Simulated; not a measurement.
# HgO8IrAg, PBE: a self-consistent calculation at fixed positions

Program: an electronic-structure code (development build), plane waves with its own PAW datasets. The cell is a crystal's, with a point defect. It was generated, and needn't be a real material.

## Input

Lengths are in Å, energies in eV and positions fractional. Keys for the starting density, mixing and convergence are left out.

```yaml
crystal:
  lattice:
    - [-0.004285, 5.054324, -0.065804]
    - [5.080904, -0.004285, 0.012059]
    - [2.524248, 2.601753, -5.909726]
  atoms:
    - { symbol: Hg, position: [0.545566, 0.520714, 0.950221] }
    - { symbol: O, position: [0.207573, 0.331405, 0.869074] }
    - { symbol: O, position: [0.638897, 0.020072, 0.191573] }
    - { symbol: O, position: [0.00227, 0.856057, 0.808011] }
    - { symbol: O, position: [0.19857, 0.776911, 0.148724] }
    - { symbol: Ir, position: [0.026716, 0.013336, 0.966357] }
    - { symbol: O, position: [0.82263, 0.38695, 0.656087] }
    - { symbol: O, position: [0.575304, 0.433747, 0.331394] }
    - { symbol: O, position: [0.540151, 0.957095, 0.646652] }
    - { symbol: O, position: [0.085901, 0.234436, 0.334564] }
    - { symbol: Ag, position: [0.242216, 0.748343, 0.490666] }
kpoints:
  mp_grid: { grid: [4, 4, 3], shift: [0.5, 0.0, 0.5] }
magnetization:
  spin_polarized: false
scf:
  occupations: { method: fermi_dirac }
  lower_state_search: "off"
hamiltonian:
  pseudopotentials: { kind: paw }
  xc: pbe
basis:
  ecutwfc: 420
```

## Result

- Free energy: -37850.6122 eV per cell, -3440.9647 eV per atom (its zero depends on the PAW datasets)
- Energy extrapolated to zero smearing: -37850.3985 eV per cell
- Valence electrons: 104
- k-points at the start of the run: 24
- Spin: not polarised

Electrons near each atom are the smooth valence density's integral over a sphere (radii in Å: Hg 1.40, O 0.95, Ir 1.40, Ag 1.40). The spheres may overlap, only waves up to 11 Å⁻¹ are summed, and the values aren't ionic charges.

| Atom | Electrons |
|---|---|
| Hg 1 | 18.36 |
| O 2 | 5.88 |
| O 3 | 5.44 |
| O 4 | 5.89 |
| O 5 | 5.50 |
| Ir 6 | 17.78 |
| O 7 | 5.27 |
| O 8 | 5.17 |
| O 9 | 5.22 |
| O 10 | 5.16 |
| Ag 11 | 17.73 |

Long-wave Fourier components of the smooth valence density, as its integral over the cell times exp(-iG·r), in electrons:

| h k l | d, Å | Re | Im |
|---|---|---|---|
| 0 0 1 | 5.881 | 12.5 | 6.28 |
| 1 0 1 | 4.687 | -2.14 | 13.2 |
| 0 1 0 | 4.672 | 0.40 | 11.3 |
| 0 1 1 | 4.656 | -0.32 | -10.8 |
| 1 0 0 | 4.599 | 0.04 | -13.4 |
| 1 -1 0 | 3.586 | 6.77 | -2.49 |
| 1 1 1 | 3.580 | 12.0 | -1.80 |
| 1 0 2 | 3.138 | 6.15 | -10.2 |
| 0 1 -1 | 3.111 | 1.18 | -5.27 |
| 0 1 2 | 3.097 | 2.27 | 2.58 |
| 1 -1 1 | 3.092 | 38.4 | 4.62 |
| 1 1 2 | 3.079 | 32.2 | 4.97 |
| 1 0 -1 | 3.059 | 3.76 | 4.47 |
| 1 1 0 | 3.038 | 33.2 | -6.44 |

This state isn't known to be the ground state.
